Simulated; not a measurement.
# Ag2Te4Al2, PBE with spin-orbit coupling: a self-consistent calculation at fixed positions

Program: an electronic-structure code (development build), plane waves with its own PAW datasets. The cell is a known structure type with other elements put in, then strained and with its atoms displaced. It was generated, and needn't be a real material.

## Input

Lengths are in Å, energies in eV and positions fractional. Keys for the starting density, mixing and convergence are left out.

```yaml
crystal:
  lattice:
    - [-0.226011, 6.332434, 0.120461]
    - [6.210075, -0.226011, -0.242149]
    - [3.21056, 2.944501, -5.969957]
  atoms:
    - { symbol: Ag, position: [0.983272, 0.969671, 0.015235] }
    - { symbol: Ag, position: [0.709602, 0.231404, 0.48921] }
    - { symbol: Te, position: [0.342577, 0.366579, 0.76058] }
    - { symbol: Te, position: [0.606112, 0.138252, 0.228481] }
    - { symbol: Te, position: [0.773424, 0.885832, 0.819532] }
    - { symbol: Te, position: [0.15413, 0.636438, 0.211469] }
    - { symbol: Al, position: [0.462311, 0.469611, 0.998815] }
    - { symbol: Al, position: [0.2546, 0.730174, 0.493878] }
kpoints:
  mp_grid: { grid: [3, 4, 3], shift: [0.5, 0.0, 0.5] }
magnetization:
  noncollinear: true
  spin_orbit: true
scf:
  occupations: { method: fermi_dirac, width: 0.0533 }
hamiltonian:
  pseudopotentials: { kind: paw_fr }
  xc: pbe
basis:
  ecutwfc: 420
```

## Result

- Free energy: -44191.7077 eV per cell, -5523.9635 eV per atom (its zero depends on the PAW datasets)
- Energy extrapolated to zero smearing: -44191.7077 eV per cell
- Valence electrons: 108
- k-points at the start of the run: 19
- Spin: spinor wavefunctions, with every site's spin moment under 0.01 μB

Electrons near each atom are the smooth valence density's integral over a sphere (radii in Å: Ag 1.40, Te 1.40, Al 1.40). The spheres may overlap, only waves up to 11 Å⁻¹ are summed, and the values aren't ionic charges.

| Atom | Electrons |
|---|---|
| Ag 1 | 18.35 |
| Ag 2 | 18.17 |
| Te 3 | 14.34 |
| Te 4 | 14.33 |
| Te 5 | 14.28 |
| Te 6 | 14.28 |
| Al 7 | 2.32 |
| Al 8 | 1.98 |

Long-wave Fourier components of the smooth valence density, as the integral over the cell of the density times exp(-iG·r), in electrons:

| h k l | d, Å | Re | Im |
|---|---|---|---|
| 0 0 1 | 5.894 | 11.7 | -3.59 |
| 0 1 1 | 5.652 | 16.5 | 20.3 |
| 1 0 0 | 5.647 | 2.24 | 15.1 |
| 1 0 1 | 5.492 | 17.5 | -13.4 |
| 0 1 0 | 5.318 | 17.2 | -13.1 |
| 1 -1 0 | 4.583 | -2.64 | 5.61 |
| 1 1 1 | 4.273 | 1.19 | -5.09 |
| 1 -1 -1 | 3.765 | 40.3 | -36.2 |
| 1 1 2 | 3.507 | 31.3 | -32.6 |
| 1 -1 1 | 3.487 | 20.2 | 41.6 |
| 0 1 2 | 3.433 | 15.1 | -2.37 |
| 1 1 0 | 3.413 | 21.3 | 48.7 |
| 1 0 -1 | 3.387 | 18.4 | -5.71 |
| 1 0 2 | 3.288 | 6.10 | 13.7 |

This state isn't known to be the ground state.
